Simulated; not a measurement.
# SeCr, r2SCAN +U: a self-consistent calculation at fixed positions

Program: an electronic-structure code (development build), plane waves with its own PAW datasets. The system is an isolated atom, molecule or cluster in a periodic box.

## Input

Lengths are in Å, energies in eV and positions fractional. Keys for the starting density, mixing and convergence are left out.

```yaml
crystal:
  lattice:
    - [13.575976, 0.0, 0.0]
    - [0.0, 11.31668, 0.0]
    - [0.0, 0.0, 11.599894]
  atoms:
    - { symbol: Se, position: [0.500218, 0.99872, 0.59717] }
    - { symbol: Cr, position: [0.382685, 0.038244, 0.418103] }
kpoints:
  mp_grid: { grid: [1, 1, 1], shift: [0.0, 0.0, 0.0] }
magnetization:
  spin_polarized: false
scf:
  occupations: { method: fermi_dirac, width: 0.0129 }
  lower_state_search: "off"
hamiltonian:
  pseudopotentials: { kind: paw }
  xc: r2scan
  hubbard:
    projectors: all-electron-ortho-atomic
    sites: [{ species: Cr, l: d, u_eff: 2.43 }]
basis:
  ecutwfc: 500
```

## Result

- Free energy: -8851.8848 eV per cell, -4425.9424 eV per atom (its zero depends on the PAW datasets)
- Energy extrapolated to zero smearing: -8851.8848 eV per cell
- Valence electrons: 30
- k-points at the start of the run: 1
- Spin: not polarised

Electrons near each atom are the smooth valence density's integral over a sphere (radii in Å: Se 1.40, Cr 1.40). The spheres may overlap, only waves up to 11 Å⁻¹ are summed, and the values aren't ionic charges.

| Atom | Electrons |
|---|---|
| Se 1 | 14.70 |
| Cr 2 | 12.55 |

Eigenvalues of the Hubbard occupation matrices (for one spin):

- Cr 2 3d: 0.00 0.17 0.18 0.96 0.99

Long-wave Fourier components of the smooth valence density, as its integral over the cell times exp(-iG·r), in electrons:

| h k l | d, Å | Re | Im |
|---|---|---|---|
| 1 0 0 | 13.576 | -25.9 | -8.85 |
| 0 0 1 | 11.600 | -24.6 | 2.73 |
| 0 1 0 | 11.317 | 28.6 | -2.97 |
| 1 0 1 | 8.819 | 17.1 | 3.32 |
| 1 0 -1 | 8.819 | 25.2 | 11.7 |
| 1 1 0 | 8.693 | -26.7 | -6.18 |
| 1 -1 0 | 8.693 | -22.7 | -10.5 |
| 0 1 1 | 8.100 | -24.9 | 5.30 |
| 0 1 -1 | 8.100 | -21.9 | -0.24 |
| 1 1 1 | 6.956 | 19.1 | 2.03 |
| 1 1 -1 | 6.956 | 24.6 | 8.47 |
| 1 -1 1 | 6.956 | 13.5 | 3.81 |
| 1 -1 -1 | 6.956 | 23.4 | 14.0 |
| 2 0 0 | 6.788 | 16.2 | 12.4 |

This state isn't known to be the ground state.
